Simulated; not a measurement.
# Li2AgIn, a composed functional: a self-consistent calculation at fixed positions

Program: an electronic-structure code (development build), plane waves with its own PAW datasets. The cell is strained, with displaced atoms. It was generated, and needn't be a real material.

## Input

Lengths are in Å, energies in eV and positions fractional. Keys for the starting density, mixing and convergence are left out.

```yaml
crystal:
  lattice:
    - [0.047059, 3.317548, 3.158915]
    - [3.226294, 0.005905, 3.200069]
    - [3.258758, 3.391166, -0.026559]
  atoms:
    - { symbol: Li, position: [0.266896, 0.237389, 0.2234] }
    - { symbol: Ag, position: [0.787293, 0.772381, 0.7341] }
    - { symbol: In, position: [0.050267, 0.966969, 0.989734] }
    - { symbol: Li, position: [0.516255, 0.470431, 0.52361] }
kpoints:
  mp_grid: { grid: [5, 5, 5], shift: [0.0, 0.0, 0.0] }
magnetization:
  spin_polarized: false
scf:
  occupations: { method: tetrahedron }
  lower_state_search: "off"
hamiltonian:
  pseudopotentials: { kind: paw }
  xc: { exchange: pbe, correlation: lda }
basis:
  ecutwfc: 420
```

## Result

- Free energy: -13712.8454 eV per cell, -3428.2113 eV per atom (its zero depends on the PAW datasets)
- Valence electrons: 38
- k-points at the start of the run: 63
- Spin: not polarised

Electrons near each atom are the smooth valence density's integral over a sphere (radii in Å: Li 1.40, Ag 1.40, In 1.40). The spheres may overlap, only waves up to 11 Å⁻¹ are summed, and the values aren't ionic charges.

| Atom | Electrons |
|---|---|
| Li 1 | 2.73 |
| Ag 2 | 18.19 |
| In 3 | 11.60 |
| Li 4 | 2.71 |

Long-wave Fourier components of the smooth valence density, as the integral over the cell of the density times exp(-iG·r), in electrons:

| h k l | d, Å | Re | Im |
|---|---|---|---|
| 0 0 1 | 3.804 | 5.86 | 13.4 |
| 1 1 1 | 3.765 | 2.64 | -12.2 |
| 0 1 0 | 3.757 | 8.97 | 13.8 |
| 1 0 0 | 3.694 | 9.53 | 9.38 |
| 1 0 1 | 3.350 | -5.51 | -0.87 |
| 0 1 1 | 3.218 | -5.46 | 2.30 |
| 1 1 0 | 3.192 | -4.34 | 4.20 |
| 1 1 2 | 2.350 | 18.9 | -1.50 |
| 0 1 -1 | 2.335 | 18.6 | -1.18 |
| 1 -1 0 | 2.293 | 17.8 | -4.50 |
| 2 1 1 | 2.287 | 17.0 | -6.98 |
| 1 2 1 | 2.272 | 17.6 | -2.49 |
| 1 0 -1 | 2.261 | 17.4 | -5.61 |
| 1 0 2 | 2.028 | 2.71 | -7.32 |

This state isn't known to be the ground state.
